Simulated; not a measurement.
# Ba3As4Li4, PBE with spin-orbit coupling: a self-consistent calculation at fixed positions

Program: an electronic-structure code (development build), plane waves with its own PAW datasets. The cell is strained, with displaced atoms. It was generated, and needn't be a real material.

## Input

Lengths are in Å, energies in eV and positions fractional. Keys for the starting density, mixing and convergence are left out.

```yaml
crystal:
  lattice:
    - [0.10194, 6.95531, -0.052804]
    - [4.854181, 0.066838, -0.006467]
    - [2.488815, 3.568648, -7.78272]
  atoms:
    - { symbol: Ba, position: [0.031386, 0.011818, 0.988412] }
    - { symbol: Ba, position: [0.581499, 0.187891, 0.738756] }
    - { symbol: Ba, position: [0.359302, 0.882881, 0.286727] }
    - { symbol: As, position: [0.716172, 0.523254, 0.947225] }
    - { symbol: As, position: [0.372859, 0.511436, 0.963673] }
    - { symbol: As, position: [0.208583, 0.166237, 0.61383] }
    - { symbol: As, position: [0.800112, 0.787732, 0.400419] }
    - { symbol: Li, position: [0.643084, 0.296984, 0.358718] }
    - { symbol: Li, position: [0.009026, 0.332631, 0.36728] }
    - { symbol: Li, position: [0.427709, 0.699553, 0.630039] }
    - { symbol: Li, position: [0.974973, 0.654152, 0.66646] }
kpoints:
  mp_grid: { grid: [3, 4, 3], shift: [0.0, 0.0, 0.0] }
magnetization:
  noncollinear: true
  spin_orbit: true
scf:
  occupations: { method: fermi_dirac }
hamiltonian:
  pseudopotentials: { kind: paw_fr }
  xc: pbe
basis:
  ecutwfc: 420
```

## Result

- Free energy: -38114.9454 eV per cell, -3464.9950 eV per atom (its zero depends on the PAW datasets)
- Energy extrapolated to zero smearing: -38114.9406 eV per cell
- Valence electrons: 102
- k-points at the start of the run: 19
- Spin: spinor wavefunctions, with every site's spin moment under 0.01 μB

Electrons near each atom are the smooth valence density's integral over a sphere (radii in Å: Ba 1.40, As 1.40, Li 1.40). The spheres may overlap, only waves up to 11 Å⁻¹ are summed, and the values aren't ionic charges.

| Atom | Electrons |
|---|---|
| Ba 1 | 7.44 |
| Ba 2 | 7.51 |
| Ba 3 | 7.37 |
| As 4 | 14.18 |
| As 5 | 14.26 |
| As 6 | 14.09 |
| As 7 | 14.09 |
| Li 8 | 2.64 |
| Li 9 | 2.60 |
| Li 10 | 2.86 |
| Li 11 | 2.80 |

Long-wave Fourier components of the smooth valence density, as its integral over the cell times exp(-iG·r), in electrons:

| h k l | d, Å | Re | Im |
|---|---|---|---|
| 0 0 1 | 7.752 | 3.97 | 9.85 |
| 1 0 1 | 6.380 | -2.70 | -3.28 |
| 1 0 0 | 6.309 | -7.39 | 0.94 |
| 0 1 1 | 4.634 | -7.18 | -6.16 |
| 0 1 0 | 4.628 | -6.57 | 1.96 |
| 1 0 2 | 4.178 | -21.6 | -0.89 |
| 1 0 -1 | 4.118 | -17.4 | 5.44 |
| 1 1 1 | 4.033 | 28.6 | 0.79 |
| 1 -1 0 | 3.927 | 27.7 | -10.3 |
| 0 0 2 | 3.876 | 18.7 | 14.3 |
| 1 1 2 | 3.594 | 1.55 | 0.46 |
| 1 1 0 | 3.562 | -2.55 | -7.91 |
| 0 1 2 | 3.542 | -32.6 | -8.10 |
| 0 1 -1 | 3.533 | -35.4 | 5.67 |

This state isn't known to be the ground state.
